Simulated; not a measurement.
# Rh4Er2, a composed functional: a self-consistent calculation at fixed positions

Program: an electronic-structure code (development build), plane waves with its own PAW datasets. The cell is a known structure type with other elements put in, at an estimated volume. It was generated, and needn't be a real material.

## Input

Lengths are in Å, energies in eV and positions fractional. Keys for the starting density, mixing and convergence are left out.

```yaml
crystal:
  lattice:
    - [0.0, 3.631851, 3.631851]
    - [3.631851, 0.0, 3.631851]
    - [3.631851, 3.631851, 0.0]
  atoms:
    - { symbol: Rh, position: [0.625, 0.625, 0.625] }
    - { symbol: Rh, position: [0.125, 0.625, 0.625] }
    - { symbol: Rh, position: [0.625, 0.625, 0.125] }
    - { symbol: Rh, position: [0.625, 0.125, 0.625] }
    - { symbol: Er, position: [0.0, 0.0, 0.0] }
    - { symbol: Er, position: [0.25, 0.25, 0.25] }
kpoints:
  mp_grid: { grid: [4, 4, 4], shift: [0.0, 0.0, 0.0] }
magnetization:
  spin_polarized: false
scf:
  occupations: { method: fermi_dirac }
  lower_state_search: standard
hamiltonian:
  pseudopotentials: { kind: paw }
  xc: { exchange: r2scan, correlation: pbe }
basis:
  ecutwfc: 500
```

## Result

- Free energy: -49851.5843 eV per cell, -8308.5974 eV per atom (its zero depends on the PAW datasets)
- Energy extrapolated to zero smearing: -49851.1670 eV per cell
- Valence electrons: 112
- k-points at the start of the run: 36 (the crystal's symmetry wasn't imposed)
- Spin: not polarised

Electrons near each atom are the smooth valence density's integral over a sphere (radii in Å: Rh 1.40, Er 1.40). The spheres may overlap, only waves up to 11 Å⁻¹ are summed, and the values aren't ionic charges.

| Atom | Electrons |
|---|---|
| Rh 1 | 16.66 |
| Rh 2 | 16.66 |
| Rh 3 | 16.66 |
| Rh 4 | 16.66 |
| Er 5 | 20.17 |
| Er 6 | 20.17 |

Long-wave Fourier components of the smooth valence density, as its integral over the cell times exp(-iG·r), in electrons:

| h k l | d, Å | Re | Im |
|---|---|---|---|
| 0 1 0 | 4.194 | -1.49 | 1.49 |
| 1 0 0 | 4.194 | -1.49 | 1.49 |
| 0 0 1 | 4.194 | -1.49 | 1.49 |
| 1 1 1 | 4.194 | -1.49 | -1.49 |
| 1 -1 0 | 2.568 | 25.8 | 0.00 |
| 0 1 -1 | 2.568 | 25.8 | 0.00 |
| 1 0 -1 | 2.568 | 25.8 | 0.00 |
| 1 2 1 | 2.568 | 25.8 | 0.00 |
| 2 1 1 | 2.568 | 25.8 | 0.00 |
| 1 1 2 | 2.568 | 25.8 | 0.00 |
| 1 -1 1 | 2.190 | 22.1 | -22.1 |
| 1 -1 -1 | 2.190 | 22.1 | 22.1 |
| 0 1 2 | 2.190 | 22.1 | 22.1 |
| 0 2 1 | 2.190 | 22.1 | 22.1 |

This state isn't known to be the ground state.
